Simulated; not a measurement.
# Al4C3, r2SCAN: a self-consistent calculation at fixed positions

Program: an electronic-structure code (development build), plane waves with its own PAW datasets. The cell matches entry 2310414 of the Crystallography Open Database, at 0.995 times its volume per atom.

## Input

Lengths are in Å, energies in eV and positions fractional. Keys for the starting density, mixing and convergence are left out.

```yaml
crystal:
  lattice:
    - [0.0, -1.694846, 2.859825]
    - [0.649676, -1.565374, -2.859825]
    - [8.505026, 0.0, 0.0]
  atoms:
    - { symbol: Al, position: [0.295, 0.59, 0.115] }
    - { symbol: C, position: [0.219, 0.438, 0.343] }
    - { symbol: Al, position: [0.871, 0.742, 0.387] }
    - { symbol: Al, position: [0.704, 0.408, 0.888] }
    - { symbol: C, position: [0.783, 0.566, 0.651] }
    - { symbol: C, position: [0.0, 0.0, 0.0] }
    - { symbol: Al, position: [0.131, 0.262, 0.607] }
kpoints:
  mp_grid: { grid: [6, 6, 2], shift: [0.0, 0.0, 0.5] }
magnetization:
  spin_polarized: false
scf:
  occupations: { method: fermi_dirac, width: 0.0214 }
  lower_state_search: "off"
hamiltonian:
  pseudopotentials: { kind: paw }
  xc: r2scan
basis:
  ecutwfc: 500
```

## Result

- Free energy: -2918.0879 eV per cell, -416.8697 eV per atom (its zero depends on the PAW datasets)
- Energy extrapolated to zero smearing: -2918.0879 eV per cell
- Valence electrons: 24
- k-points at the start of the run: 21
- Spin: not polarised

Electrons near each atom are the smooth valence density's integral over a sphere (radii in Å: Al 1.40, C 1.06). The spheres may overlap, only waves up to 11 Å⁻¹ are summed, and the values aren't ionic charges.

| Atom | Electrons |
|---|---|
| Al 1 | 2.79 |
| C 2 | 4.20 |
| Al 3 | 3.09 |
| Al 4 | 2.69 |
| C 5 | 4.16 |
| C 6 | 3.96 |
| Al 7 | 3.09 |

Long-wave Fourier components of the smooth valence density, as its integral over the cell times exp(-iG·r), in electrons:

| h k l | d, Å | Re | Im |
|---|---|---|---|
| 0 0 1 | 8.286 | -0.72 | -0.18 |
| 0 0 2 | 4.143 | 1.54 | -0.09 |
| 0 1 1 | 2.860 | 3.74 | 0.03 |
| 1 0 0 | 2.860 | 3.74 | -0.03 |
| 1 -1 0 | 2.860 | 3.74 | 0.03 |
| 0 1 0 | 2.805 | -2.74 | 0.05 |
| 1 0 1 | 2.805 | -2.74 | -0.05 |
| 1 -1 -1 | 2.805 | -2.74 | 0.05 |
| 0 0 3 | 2.762 | 7.01 | 0.31 |
| 1 -1 1 | 2.612 | 4.93 | 0.06 |
| 0 1 2 | 2.612 | 4.93 | 0.06 |
| 1 0 -1 | 2.612 | 4.93 | -0.06 |
| 1 -1 -2 | 2.491 | 4.93 | -0.12 |
| 0 1 -1 | 2.491 | 4.93 | -0.12 |

This state isn't known to be the ground state.
